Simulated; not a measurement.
# P, PBE: a self-consistent calculation at fixed positions

Program: an electronic-structure code (development build), plane waves with its own PAW datasets. The system is an isolated atom, molecule or cluster in a periodic box.

## Input

Lengths are in Å, energies in eV and positions fractional. Keys for the starting density, mixing and convergence are left out.

```yaml
crystal:
  lattice:
    - [9.371279, 0.0, 0.0]
    - [0.0, 6.424201, 0.0]
    - [0.0, 0.0, 6.151138]
  atoms:
    - { symbol: P, position: [0.280726, 0.88073, 0.556865] }
kpoints:
  mp_grid: { grid: [1, 1, 1], shift: [0.0, 0.0, 0.0] }
magnetization:
  spin_polarized: false
scf:
  occupations: { method: fermi_dirac }
  lower_state_search: "off"
hamiltonian:
  pseudopotentials: { kind: paw }
  xc: pbe
basis:
  ecutwfc: 420
```

## Result

- Free energy: -750.6695 eV per cell, -750.6695 eV per atom (its zero depends on the PAW datasets)
- Energy extrapolated to zero smearing: -750.4619 eV per cell
- Valence electrons: 5
- k-points at the start of the run: 1
- Spin: not polarised

Electrons near each atom are the smooth valence density's integral over a sphere (radii in Å: P 1.39). The spheres may overlap, only waves up to 11 Å⁻¹ are summed, and the values aren't ionic charges.

| Atom | Electrons |
|---|---|
| P 1 | 3.70 |

Long-wave Fourier components of the smooth valence density, as its integral over the cell times exp(-iG·r), in electrons:

| h k l | d, Å | Re | Im |
|---|---|---|---|
| 1 0 0 | 9.371 | -0.85 | -4.34 |
| 0 1 0 | 6.424 | 2.86 | 2.66 |
| 0 0 1 | 6.151 | -3.59 | 1.34 |
| 1 1 0 | 5.299 | 1.83 | -2.95 |
| 1 -1 0 | 5.299 | -2.81 | -2.04 |
| 1 0 1 | 5.142 | 1.78 | 2.90 |
| 1 0 -1 | 5.142 | -0.56 | 3.36 |
| 2 0 0 | 4.686 | -2.88 | 1.17 |
| 0 1 1 | 4.443 | -2.78 | -1.15 |
| 0 1 -1 | 4.443 | -1.35 | -2.69 |
| 1 1 1 | 4.015 | -0.53 | 2.63 |
| 1 1 -1 | 4.015 | -2.13 | 1.64 |
| 1 -1 1 | 4.015 | 2.59 | 0.72 |
| 1 -1 -1 | 4.015 | 1.48 | 2.24 |

This state isn't known to be the ground state.
